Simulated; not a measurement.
# Pb2Ga4O8, PBE: a self-consistent calculation at fixed positions

Program: an electronic-structure code (development build), plane waves with its own PAW datasets. The cell is strained, with displaced atoms. It was generated, and needn't be a real material.

## Input

Lengths are in Å, energies in eV and positions fractional. Keys for the starting density, mixing and convergence are left out.

```yaml
crystal:
  lattice:
    - [-8.366893, -0.032711, -0.026046]
    - [0.015856, 0.052455, 5.179769]
    - [0.025903, 4.787531, 2.637235]
  atoms:
    - { symbol: Pb, position: [0.749059, 0.943308, 0.054346] }
    - { symbol: Pb, position: [0.253506, 0.044355, 0.925392] }
    - { symbol: Ga, position: [0.952866, 0.288701, 0.352697] }
    - { symbol: Ga, position: [0.052653, 0.61334, 0.666108] }
    - { symbol: Ga, position: [0.565368, 0.309925, 0.335935] }
    - { symbol: Ga, position: [0.437537, 0.628486, 0.653785] }
    - { symbol: O, position: [0.943344, 0.634226, 0.353019] }
    - { symbol: O, position: [0.065634, 0.017215, 0.612832] }
    - { symbol: O, position: [0.555532, 0.612052, 0.369548] }
    - { symbol: O, position: [0.446478, 0.974521, 0.651862] }
    - { symbol: O, position: [0.003222, 0.314365, 0.00342] }
    - { symbol: O, position: [0.50783, 0.310518, 0.012781] }
    - { symbol: O, position: [0.755501, 0.152014, 0.350543] }
    - { symbol: O, position: [0.255519, 0.523432, 0.617133] }
kpoints:
  mp_grid: { grid: [2, 4, 4], shift: [0.5, 0.0, 0.0] }
magnetization:
  spin_polarized: false
scf:
  occupations: { method: fermi_dirac }
  lower_state_search: "off"
hamiltonian:
  pseudopotentials: { kind: paw }
  xc: pbe
basis:
  ecutwfc: 420
```

## Result

- Free energy: -43485.5886 eV per cell, -3106.1135 eV per atom (its zero depends on the PAW datasets)
- Energy extrapolated to zero smearing: -43485.5886 eV per cell
- Valence electrons: 128
- k-points at the start of the run: 16
- Spin: not polarised

Electrons near each atom are the smooth valence density's integral over a sphere (radii in Å: Pb 1.40, Ga 1.40, O 0.95). The spheres may overlap, only waves up to 11 Å⁻¹ are summed, and the values aren't ionic charges.

| Atom | Electrons |
|---|---|
| Pb 1 | 11.87 |
| Pb 2 | 11.96 |
| Ga 3 | 13.89 |
| Ga 4 | 13.26 |
| Ga 5 | 13.85 |
| Ga 6 | 13.83 |
| O 7 | 5.76 |
| O 8 | 5.78 |
| O 9 | 5.84 |
| O 10 | 5.72 |
| O 11 | 5.73 |
| O 12 | 5.71 |
| O 13 | 5.81 |
| O 14 | 5.91 |

Long-wave Fourier components of the smooth valence density, as the integral over the cell of the density times exp(-iG·r), in electrons:

| h k l | d, Å | Re | Im |
|---|---|---|---|
| 1 0 0 | 8.367 | 0.18 | -0.26 |
| 0 0 1 | 4.761 | -15.1 | -0.11 |
| 0 1 1 | 4.588 | -0.40 | -7.09 |
| 0 1 0 | 4.512 | -5.77 | -10.6 |
| 2 0 0 | 4.183 | 27.5 | -1.08 |
| 1 0 -1 | 4.151 | -34.0 | 2.15 |
| 1 0 1 | 4.124 | 31.7 | 1.19 |
| 1 -1 -1 | 4.038 | 12.1 | -4.94 |
| 1 1 1 | 4.008 | -13.1 | -5.48 |
| 1 -1 0 | 3.974 | -7.91 | 6.67 |
| 1 1 0 | 3.968 | 9.11 | 2.27 |
| 2 0 -1 | 3.154 | -20.8 | 0.76 |
| 2 0 1 | 3.131 | -25.1 | -1.19 |
| 2 -1 -1 | 3.105 | -28.7 | 4.76 |

This state isn't known to be the ground state.
